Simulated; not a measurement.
# N2, BLYP: a self-consistent calculation at fixed positions

Program: an electronic-structure code (development build), plane waves with its own PAW datasets. The system is an isolated atom, molecule or cluster in a periodic box.

## Input

Lengths are in Å, energies in eV and positions fractional. Keys for the starting density, mixing and convergence are left out.

```yaml
crystal:
  lattice:
    - [9.916293, 0.0, 0.0]
    - [0.0, 9.050153, 0.0]
    - [0.0, 0.0, 11.26078]
  atoms:
    - { symbol: "N", position: [0.50745, 0.42941, 0.691249] }
    - { symbol: "N", position: [0.370374, 0.448492, 0.704786] }
kpoints:
  mp_grid: { grid: [1, 1, 1], shift: [0.0, 0.0, 0.0] }
magnetization:
  spin_polarized: false
scf:
  occupations: { method: gaussian, width: 0.0116 }
  lower_state_search: "off"
hamiltonian:
  pseudopotentials: { kind: paw }
  xc: blyp
basis:
  ecutwfc: 420
```

## Result

- Free energy: -768.1629 eV per cell, -384.0814 eV per atom (its zero depends on the PAW datasets)
- Energy extrapolated to zero smearing: -768.1629 eV per cell
- Valence electrons: 10
- k-points at the start of the run: 1
- Spin: not polarised

Electrons near each atom are the smooth valence density's integral over a sphere (radii in Å: N 1.02). The spheres may overlap, only waves up to 11 Å⁻¹ are summed, and the values aren't ionic charges.

| Atom | Electrons |
|---|---|
| N 1 | 4.64 |
| N 2 | 4.64 |

Long-wave Fourier components of the smooth valence density, as its integral over the cell times exp(-iG·r), in electrons:

| h k l | d, Å | Re | Im |
|---|---|---|---|
| 0 0 1 | 11.261 | -3.09 | 9.13 |
| 1 0 0 | 9.916 | -8.03 | -3.24 |
| 0 1 0 | 9.050 | -8.77 | -3.54 |
| 1 0 1 | 7.442 | 5.56 | -6.46 |
| 1 0 -1 | 7.442 | -0.47 | 8.17 |
| 0 1 1 | 7.054 | 5.94 | -6.90 |
| 0 1 -1 | 7.054 | -0.52 | 9.14 |
| 1 1 0 | 6.685 | 6.06 | 5.85 |
| 1 -1 0 | 6.685 | 7.96 | 0.00 |
| 1 1 1 | 5.748 | -7.36 | 3.80 |
| 1 1 -1 | 5.748 | 3.41 | -7.23 |
| 1 -1 1 | 5.748 | -2.53 | 7.45 |
| 1 -1 -1 | 5.748 | -2.41 | -7.11 |
| 0 0 2 | 5.630 | -6.89 | -5.28 |

This state isn't known to be the ground state.
